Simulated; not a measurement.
# Fe2Cl2O6, LDA +U: a self-consistent calculation at fixed positions

Program: an electronic-structure code (development build), plane waves with its own PAW datasets. The cell is a known structure type with other elements put in, at an estimated volume. It was generated, and needn't be a real material.

## Input

Lengths are in Å, energies in eV and positions fractional. Keys for the starting density, mixing and convergence are left out.

```yaml
crystal:
  lattice:
    - [5.03140305, 0.0, 0.0]
    - [-2.51570153, 4.35732856, 0.0]
    - [-2.51570153, 1.45244252, 4.86538067]
  atoms:
    - { symbol: Fe, position: [0.0, 0.0, 0.0], spin: 4.0 }
    - { symbol: Fe, position: [0.5, 0.5, 0.5], spin: -4.0 }
    - { symbol: Cl, position: [0.25, 0.75, 0.75], spin: 0.0 }
    - { symbol: Cl, position: [0.75, 0.25, 0.25], spin: 0.0 }
    - { symbol: O, position: [0.5383, 0.75, 0.75], spin: 0.0 }
    - { symbol: O, position: [0.25, 0.0383, 0.75], spin: 0.0 }
    - { symbol: O, position: [0.9617, 0.4617, 0.75], spin: 0.0 }
    - { symbol: O, position: [0.4617, 0.25, 0.25], spin: 0.0 }
    - { symbol: O, position: [0.75, 0.9617, 0.25], spin: 0.0 }
    - { symbol: O, position: [0.0383, 0.5383, 0.25], spin: 0.0 }
kpoints:
  mp_grid: { grid: [4, 4, 4], shift: [0.0, 0.0, 0.0] }
magnetization:
  spin_polarized: true
scf:
  occupations: { method: methfessel_paxton, width: 0.0742 }
  lower_state_search: "off"
hamiltonian:
  pseudopotentials: { kind: paw }
  xc: lda
  hubbard:
    projectors: all-electron-ortho-atomic
    sites: [{ species: Fe, l: d, u_eff: 3.72 }]
basis:
  ecutwfc: 420
```

## Result

- Free energy: -14234.7332 eV per cell, -1423.4733 eV per atom (its zero depends on the PAW datasets)
- Energy extrapolated to zero smearing: -14234.7332 eV per cell
- Valence electrons: 82
- k-points at the start of the run: 36 (the crystal's symmetry wasn't imposed)
- Spin: collinear
- Total spin moment of the cell: about 0.0 μB

Electrons near each atom are the smooth valence density's integral over a sphere (radii in Å: Fe 1.40, Cl 1.28, O 0.95). The spheres may overlap, only waves up to 11 Å⁻¹ are summed, and the values aren't ionic charges. The spin moments are the program's own, from other spheres that don't overlap.

| Atom | Electrons | Spin moment, μB |
|---|---|---|
| Fe 1 | 15.26 | 3.31 |
| Fe 2 | 15.26 | -3.31 |
| Cl 3 | 9.73 | 0.00 |
| Cl 4 | 9.73 | 0.00 |
| O 5 | 5.98 | 0.00 |
| O 6 | 5.98 | 0.00 |
| O 7 | 5.98 | 0.00 |
| O 8 | 5.98 | 0.00 |
| O 9 | 5.98 | 0.00 |
| O 10 | 5.98 | 0.00 |

Long-wave Fourier components of the smooth valence density, as its integral over the cell times exp(-iG·r), in electrons:

| h k l | d, Å | Re | Im |
|---|---|---|---|
| 0 1 1 | 3.741 | 11.5 | 0.00 |
| 1 -1 0 | 3.741 | 11.5 | 0.00 |
| 1 0 -1 | 3.741 | 11.5 | 0.00 |
| 0 1 -1 | 2.798 | 31.7 | 0.00 |
| 1 -1 -2 | 2.798 | 31.7 | 0.00 |
| 1 0 1 | 2.798 | 31.9 | 0.00 |
| 1 -2 -1 | 2.516 | 14.8 | 0.00 |
| 1 1 0 | 2.516 | 14.8 | 0.00 |
| 2 -1 -1 | 2.516 | 14.8 | 0.00 |
| 0 0 2 | 2.433 | -6.17 | 0.00 |
| 0 1 2 | 2.425 | -0.14 | 0.00 |
| 1 -1 1 | 2.425 | 0.14 | 0.00 |
| 1 -2 0 | 2.235 | 16.8 | 0.00 |
| 1 1 -1 | 2.235 | -16.6 | 0.00 |

This state isn't known to be the ground state.
